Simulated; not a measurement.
# Be2O2, a composed functional: a self-consistent calculation at fixed positions

Program: an electronic-structure code (development build), plane waves with its own PAW datasets. The cell is a known structure type with other elements put in, at an estimated volume, with no exact symmetry. It was generated, and needn't be a real material.

## Input

Lengths are in Å, energies in eV and positions fractional. Keys for the starting density, mixing and convergence are left out.

```yaml
crystal:
  lattice:
    - [2.79108816, -0.002351, -0.00196253]
    - [-1.39758077, 2.41512637, 0.00300182]
    - [-0.00318546, 0.00378784, 4.52681891]
  atoms:
    - { symbol: Be, position: [0.353305, 0.677897, 0.012948] }
    - { symbol: Be, position: [0.683492, 0.357271, 0.499139] }
    - { symbol: O, position: [0.330759, 0.660086, 0.374428] }
    - { symbol: O, position: [0.656601, 0.328004, 0.879054] }
kpoints:
  mp_grid: { grid: [7, 7, 4], shift: [0.5, 0.5, 0.0] }
magnetization:
  spin_polarized: false
scf:
  occupations: { method: fermi_dirac }
  lower_state_search: "off"
hamiltonian:
  pseudopotentials: { kind: paw }
  xc:
    exchange: { pbe: { weight: 1.0, kappa: 1.097, mu: 0.22 } }
    correlation: { pbe: { weight: 1.0, beta: 0.0627 } }
basis:
  ecutwfc: 420
```

## Result

- Free energy: -1329.7442 eV per cell, -332.4360 eV per atom (its zero depends on the PAW datasets)
- Energy extrapolated to zero smearing: -1329.7442 eV per cell
- Valence electrons: 16
- k-points at the start of the run: 99
- Spin: not polarised

Electrons near each atom are the smooth valence density's integral over a sphere (radii in Å: Be 1.31, O 0.95). The spheres may overlap, only waves up to 11 Å⁻¹ are summed, and the values aren't ionic charges.

| Atom | Electrons |
|---|---|
| Be 1 | 3.82 |
| Be 2 | 3.66 |
| O 3 | 5.89 |
| O 4 | 5.85 |

Long-wave Fourier components of the smooth valence density, as the integral over the cell of the density times exp(-iG·r), in electrons:

| h k l | d, Å | Re | Im |
|---|---|---|---|
| 0 0 1 | 4.527 | 0.13 | -0.19 |
| 1 -1 0 | 2.418 | -3.91 | 0.01 |
| 1 0 0 | 2.415 | -4.27 | -0.15 |
| 0 1 0 | 2.414 | -4.16 | -0.11 |
| 0 0 2 | 2.263 | 0.53 | 7.18 |
| 1 -1 -1 | 2.135 | -4.16 | -4.02 |
| 0 1 1 | 2.131 | 4.21 | -3.69 |
| 1 -1 1 | 2.131 | 4.11 | -3.90 |
| 1 0 -1 | 2.131 | 3.77 | 3.95 |
| 1 0 1 | 2.130 | -4.24 | 3.72 |
| 0 1 -1 | 2.128 | -3.89 | -4.09 |
| 1 -1 -2 | 1.654 | -0.04 | 1.97 |
| 0 1 2 | 1.653 | 0.02 | -2.34 |
| 1 0 -2 | 1.652 | -0.16 | 2.39 |

This state isn't known to be the ground state.
